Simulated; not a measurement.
# Cs2Ge14, PBE: a self-consistent calculation at fixed positions

Program: an electronic-structure code (development build), plane waves with its own PAW datasets. The cell is a known structure type with other elements put in, then strained and with its atoms displaced. It was generated, and needn't be a real material.

## Input

Lengths are in Å, energies in eV and positions fractional. Keys for the starting density, mixing and convergence are left out.

```yaml
crystal:
  lattice:
    - [6.780586, 0.010447, 0.070778]
    - [-3.381245, 5.65294, 0.011834]
    - [-3.285195, 1.959474, 9.693162]
  atoms:
    - { symbol: Cs, position: [0.211856, 0.831945, 0.588608] }
    - { symbol: Cs, position: [0.800862, 0.180361, 0.432906] }
    - { symbol: Ge, position: [0.154594, 0.817992, 0.939748] }
    - { symbol: Ge, position: [0.159505, 0.359927, 0.95706] }
    - { symbol: Ge, position: [0.590399, 0.829996, 0.93815] }
    - { symbol: Ge, position: [0.82253, 0.201607, 0.039294] }
    - { symbol: Ge, position: [0.410976, 0.154055, 0.091205] }
    - { symbol: Ge, position: [0.789831, 0.571728, 0.057556] }
    - { symbol: Ge, position: [0.471758, 0.585991, 0.335203] }
    - { symbol: Ge, position: [0.563319, 0.490698, 0.618485] }
    - { symbol: Ge, position: [0.226389, 0.763425, 0.224997] }
    - { symbol: Ge, position: [0.186359, 0.244538, 0.226961] }
    - { symbol: Ge, position: [0.752598, 0.781604, 0.230332] }
    - { symbol: Ge, position: [0.798374, 0.19411, 0.758492] }
    - { symbol: Ge, position: [0.20245, 0.198637, 0.770073] }
    - { symbol: Ge, position: [0.838703, 0.871899, 0.749884] }
kpoints:
  mp_grid: { grid: [3, 3, 2], shift: [0.5, 0.0, 0.0] }
magnetization:
  spin_polarized: false
scf:
  occupations: { method: fermi_dirac }
  lower_state_search: "off"
hamiltonian:
  pseudopotentials: { kind: paw }
  xc: pbe
basis:
  ecutwfc: 420
```

## Result

- Free energy: -71463.8331 eV per cell, -4466.4896 eV per atom (its zero depends on the PAW datasets)
- Energy extrapolated to zero smearing: -71463.7169 eV per cell
- Valence electrons: 214
- k-points at the start of the run: 10
- Spin: not polarised

Electrons near each atom are the smooth valence density's integral over a sphere (radii in Å: Cs 1.40, Ge 1.40). The spheres may overlap, only waves up to 11 Å⁻¹ are summed, and the values aren't ionic charges.

| Atom | Electrons |
|---|---|
| Cs 1 | 6.68 |
| Cs 2 | 6.72 |
| Ge 3 | 13.00 |
| Ge 4 | 13.16 |
| Ge 5 | 12.96 |
| Ge 6 | 13.16 |
| Ge 7 | 13.08 |
| Ge 8 | 13.00 |
| Ge 9 | 13.42 |
| Ge 10 | 12.65 |
| Ge 11 | 12.98 |
| Ge 12 | 12.95 |
| Ge 13 | 13.14 |
| Ge 14 | 13.07 |
| Ge 15 | 13.10 |
| Ge 16 | 13.25 |

Long-wave Fourier components of the smooth valence density, as its integral over the cell times exp(-iG·r), in electrons:

| h k l | d, Å | Re | Im |
|---|---|---|---|
| 0 0 1 | 9.710 | 51.9 | -2.91 |
| 1 0 0 | 5.739 | 1.88 | 4.28 |
| 1 -1 -1 | 5.686 | -6.88 | -2.63 |
| 0 1 0 | 5.537 | 6.19 | -0.98 |
| 1 -1 0 | 5.413 | 28.6 | 13.7 |
| 1 0 -1 | 5.358 | 29.2 | -15.8 |
| 0 1 1 | 5.303 | 27.0 | 8.96 |
| 0 0 2 | 4.855 | -16.5 | -9.70 |
| 1 0 1 | 4.608 | 1.73 | 10.4 |
| 1 -1 -2 | 4.520 | 0.37 | -10.2 |
| 0 1 -1 | 4.433 | -2.32 | -20.3 |
| 1 -1 1 | 4.133 | -15.5 | 2.21 |
| 0 1 2 | 4.093 | -25.1 | 0.68 |
| 1 0 -2 | 4.065 | -17.0 | 0.69 |

This state isn't known to be the ground state.
